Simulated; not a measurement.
# Ge2ZnIn6, PBE: a self-consistent calculation at fixed positions

Program: an electronic-structure code (development build), plane waves with its own PAW datasets. The cell is a known structure type with other elements put in, at an estimated volume. It was generated, and needn't be a real material.

## Input

Lengths are in Å, energies in eV and positions fractional. Keys for the starting density, mixing and convergence are left out.

```yaml
crystal:
  lattice:
    - [0.0, 5.614275, 0.0]
    - [5.168276, -2.807138, 0.0]
    - [1.341495, 0.0, -9.461325]
  atoms:
    - { symbol: Ge, position: [0.14474, 0.28948, 0.75097] }
    - { symbol: Ge, position: [0.85526, 0.71052, 0.24903] }
    - { symbol: Zn, position: [0.0, 0.0, 0.0] }
    - { symbol: In, position: [0.4703, 0.9406, 0.7247] }
    - { symbol: In, position: [0.5297, 0.0594, 0.2753] }
    - { symbol: In, position: [0.2926, 0.5852, 0.0705] }
    - { symbol: In, position: [0.7074, 0.4148, 0.9295] }
    - { symbol: In, position: [0.1736, 0.3472, 0.4092] }
    - { symbol: In, position: [0.8264, 0.6528, 0.5908] }
kpoints:
  mp_grid: { grid: [4, 4, 2], shift: [0.0, 0.0, 0.0] }
magnetization:
  spin_polarized: false
scf:
  occupations: { method: methfessel_paxton, width: 0.0117 }
  lower_state_search: "off"
hamiltonian:
  pseudopotentials: { kind: paw }
  xc: pbe
basis:
  ecutwfc: 420
```

## Result

- Free energy: -45493.8840 eV per cell, -5054.8760 eV per atom (its zero depends on the PAW datasets)
- Energy extrapolated to zero smearing: -45493.8839 eV per cell
- Valence electrons: 118
- k-points at the start of the run: 14
- Spin: not polarised

Electrons near each atom are the smooth valence density's integral over a sphere (radii in Å: Ge 1.40, Zn 1.40, In 1.40). The spheres may overlap, only waves up to 11 Å⁻¹ are summed, and the values aren't ionic charges.

| Atom | Electrons |
|---|---|
| Ge 1 | 12.56 |
| Ge 2 | 12.56 |
| Zn 3 | 11.04 |
| In 4 | 11.25 |
| In 5 | 11.25 |
| In 6 | 11.31 |
| In 7 | 11.31 |
| In 8 | 11.26 |
| In 9 | 11.26 |

Long-wave Fourier components of the smooth valence density, as its integral over the cell times exp(-iG·r), in electrons:

| h k l | d, Å | Re | Im |
|---|---|---|---|
| 0 0 1 | 9.461 | 9.31 | 0.00 |
| 0 1 0 | 5.117 | -5.99 | 0.00 |
| 1 0 0 | 4.922 | 8.76 | 0.00 |
| 1 -1 0 | 4.922 | 8.76 | 0.00 |
| 0 1 1 | 4.791 | 12.2 | 0.00 |
| 0 0 2 | 4.731 | -11.3 | 0.00 |
| 1 0 1 | 4.493 | 5.07 | 0.00 |
| 1 -1 -1 | 4.493 | 5.07 | 0.00 |
| 0 1 -1 | 4.258 | -9.49 | 0.00 |
| 1 0 -1 | 4.251 | -3.44 | 0.00 |
| 1 -1 1 | 4.251 | -3.44 | 0.00 |
| 0 1 2 | 3.746 | 7.57 | 0.00 |
| 1 0 2 | 3.532 | 12.8 | 0.00 |
| 1 -1 -2 | 3.532 | 12.8 | 0.00 |

This state isn't known to be the ground state.
